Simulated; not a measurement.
# CdCe, PBE: a self-consistent calculation at fixed positions

Program: an electronic-structure code (development build), plane waves with its own PAW datasets. The cell is a known structure type with other elements put in, at an estimated volume. It was generated, and needn't be a real material.

## Input

Lengths are in Å, energies in eV and positions fractional. Keys for the starting density, mixing and convergence are left out.

```yaml
crystal:
  lattice:
    - [3.96921, 0.0, 0.0]
    - [0.0, 3.96921, 0.0]
    - [0.0, 0.0, 3.96921]
  atoms:
    - { symbol: Cd, position: [0.0, 0.0, 0.0] }
    - { symbol: Ce, position: [0.5, 0.5, 0.5] }
kpoints:
  mp_grid: { grid: [5, 5, 5], shift: [0.0, 0.0, 0.0] }
magnetization:
  spin_polarized: false
scf:
  occupations: { method: fermi_dirac }
  lower_state_search: "off"
hamiltonian:
  pseudopotentials: { kind: paw }
  xc: pbe
basis:
  ecutwfc: 420
```

## Result

- Free energy: -14830.3183 eV per cell, -7415.1591 eV per atom (its zero depends on the PAW datasets)
- Energy extrapolated to zero smearing: -14830.1576 eV per cell
- Valence electrons: 32
- k-points at the start of the run: 10
- Spin: not polarised

Electrons near each atom are the smooth valence density's integral over a sphere (radii in Å: Cd 1.40, Ce 1.40). The spheres may overlap, only waves up to 11 Å⁻¹ are summed, and the values aren't ionic charges.

| Atom | Electrons |
|---|---|
| Cd 1 | 18.75 |
| Ce 2 | 9.26 |

Long-wave Fourier components of the smooth valence density, as its integral over the cell times exp(-iG·r), in electrons:

| h k l | d, Å | Re | Im |
|---|---|---|---|
| 0 0 1 | 3.969 | 9.13 | 0.00 |
| 0 1 0 | 3.969 | 9.13 | 0.00 |
| 1 0 0 | 3.969 | 9.13 | 0.00 |
| 0 1 1 | 2.807 | 16.8 | 0.00 |
| 0 1 -1 | 2.807 | 16.8 | 0.00 |
| 1 0 1 | 2.807 | 16.8 | 0.00 |
| 1 0 -1 | 2.807 | 16.8 | 0.00 |
| 1 1 0 | 2.807 | 16.8 | 0.00 |
| 1 -1 0 | 2.807 | 16.8 | 0.00 |
| 1 1 1 | 2.292 | 8.06 | 0.00 |
| 1 1 -1 | 2.292 | 8.06 | 0.00 |
| 1 -1 1 | 2.292 | 8.06 | 0.00 |
| 1 -1 -1 | 2.292 | 8.06 | 0.00 |
| 0 0 2 | 1.985 | 10.7 | 0.00 |

This state isn't known to be the ground state.
